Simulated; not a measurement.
# Bi4Th2, r2SCAN: a self-consistent calculation at fixed positions

Program: an electronic-structure code (development build), plane waves with its own PAW datasets. The cell is strained, with displaced atoms. It was generated, and needn't be a real material.

## Input

Lengths are in Å, energies in eV and positions fractional. Keys for the starting density, mixing and convergence are left out.

```yaml
crystal:
  lattice:
    - [4.549293, 0.023302, -0.00112]
    - [0.023302, 4.569003, 0.017207]
    - [-0.002319, 0.035617, 9.461224]
  atoms:
    - { symbol: Bi, position: [0.985522, 0.989746, 0.984263] }
    - { symbol: Bi, position: [0.492731, 0.530799, 0.000745] }
    - { symbol: Bi, position: [0.51688, 0.990189, 0.635046] }
    - { symbol: Bi, position: [0.990001, 0.528569, 0.370096] }
    - { symbol: Th, position: [0.483314, 0.001139, 0.282565] }
    - { symbol: Th, position: [0.997776, 0.502241, 0.728205] }
kpoints:
  mp_grid: { grid: [4, 4, 2], shift: [0.0, 0.5, 0.5] }
magnetization:
  spin_polarized: false
scf:
  occupations: { method: fermi_dirac }
  lower_state_search: "off"
hamiltonian:
  pseudopotentials: { kind: paw }
  xc: r2scan
basis:
  ecutwfc: 500
```

## Result

- Free energy: -76137.1848 eV per cell, -12689.5308 eV per atom (its zero depends on the PAW datasets)
- Energy extrapolated to zero smearing: -76137.1519 eV per cell
- Valence electrons: 84
- k-points at the start of the run: 16
- Spin: not polarised

Electrons near each atom are the smooth valence density's integral over a sphere (radii in Å: Bi 1.40, Th 1.40). The spheres may overlap, only waves up to 11 Å⁻¹ are summed, and the values aren't ionic charges.

| Atom | Electrons |
|---|---|
| Bi 1 | 12.93 |
| Bi 2 | 12.93 |
| Bi 3 | 13.02 |
| Bi 4 | 13.02 |
| Th 5 | 8.42 |
| Th 6 | 8.46 |

Long-wave Fourier components of the smooth valence density, as the integral over the cell of the density times exp(-iG·r), in electrons:

| h k l | d, Å | Re | Im |
|---|---|---|---|
| 0 0 1 | 9.461 | 5.38 | 1.75 |
| 0 0 2 | 4.731 | 6.66 | 3.10 |
| 0 1 0 | 4.569 | 0.31 | 5.60 |
| 1 0 0 | 4.549 | 0.08 | 1.75 |
| 0 1 1 | 4.126 | 0.55 | 5.23 |
| 0 1 -1 | 4.102 | -0.86 | -3.36 |
| 1 0 -1 | 4.101 | 1.23 | 1.67 |
| 1 0 1 | 4.099 | -1.10 | -2.88 |
| 0 1 2 | 3.299 | -1.47 | -10.6 |
| 1 0 -2 | 3.280 | -0.30 | -15.6 |
| 1 0 2 | 3.278 | 0.54 | 16.7 |
| 0 1 -2 | 3.274 | 0.71 | 14.4 |
| 1 1 0 | 3.240 | -8.76 | 1.02 |
| 1 -1 0 | 3.207 | -8.31 | 1.03 |

This state isn't known to be the ground state.
